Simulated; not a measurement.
# Sb2Rb2Mn2, PBE: a self-consistent calculation at fixed positions

Program: an electronic-structure code (development build), plane waves with its own PAW datasets. The cell matches entry 1538916 of the Crystallography Open Database, at 1.008 times its volume per atom.

## Input

Lengths are in Å, energies in eV and positions fractional. Keys for the starting density, mixing and convergence are left out.

```yaml
crystal:
  lattice:
    - [4.745946, 0.0, 0.0]
    - [0.0, 4.745946, 0.0]
    - [0.0, 0.0, 8.487731]
  atoms:
    - { symbol: Sb, position: [0.0, 0.5, 0.178] }
    - { symbol: Sb, position: [0.5, 0.0, 0.822] }
    - { symbol: Rb, position: [0.0, 0.5, 0.646] }
    - { symbol: Rb, position: [0.5, 0.0, 0.354] }
    - { symbol: Mn, position: [0.0, 0.0, 0.0] }
    - { symbol: Mn, position: [0.5, 0.5, 0.0] }
kpoints:
  mp_grid: { grid: [4, 4, 2], shift: [0.5, 0.5, 0.0] }
magnetization:
  spin_polarized: false
scf:
  occupations: { method: fermi_dirac }
  lower_state_search: "off"
hamiltonian:
  pseudopotentials: { kind: paw }
  xc: pbe
basis:
  ecutwfc: 420
```

## Result

- Free energy: -27299.1980 eV per cell, -4549.8663 eV per atom (its zero depends on the PAW datasets)
- Energy extrapolated to zero smearing: -27298.9901 eV per cell
- Valence electrons: 78
- k-points at the start of the run: 6
- Spin: not polarised

Electrons near each atom are the smooth valence density's integral over a sphere (radii in Å: Sb 1.40, Rb 1.40, Mn 1.40). The spheres may overlap, only waves up to 11 Å⁻¹ are summed, and the values aren't ionic charges.

| Atom | Electrons |
|---|---|
| Sb 1 | 13.13 |
| Sb 2 | 13.13 |
| Rb 3 | 7.47 |
| Rb 4 | 7.47 |
| Mn 5 | 14.07 |
| Mn 6 | 14.07 |

Long-wave Fourier components of the smooth valence density, as its integral over the cell times exp(-iG·r), in electrons:

| h k l | d, Å | Re | Im |
|---|---|---|---|
| 0 0 1 | 8.488 | 31.2 | 0.00 |
| 0 0 2 | 4.244 | 7.34 | 0.00 |
| 0 1 1 | 4.142 | 0.00 | 10.9 |
| 0 1 -1 | 4.142 | 0.00 | -10.9 |
| 1 0 1 | 4.142 | 0.00 | -10.9 |
| 1 0 -1 | 4.142 | 0.00 | 10.9 |
| 1 1 0 | 3.356 | -6.86 | 0.00 |
| 1 -1 0 | 3.356 | -6.86 | 0.00 |
| 0 1 2 | 3.163 | 0.00 | 23.0 |
| 0 1 -2 | 3.163 | 0.00 | -23.0 |
| 1 0 2 | 3.163 | 0.00 | -23.0 |
| 1 0 -2 | 3.163 | 0.00 | 23.0 |
| 1 1 1 | 3.121 | 18.7 | 0.00 |
| 1 1 -1 | 3.121 | 18.7 | 0.00 |

This state isn't known to be the ground state.
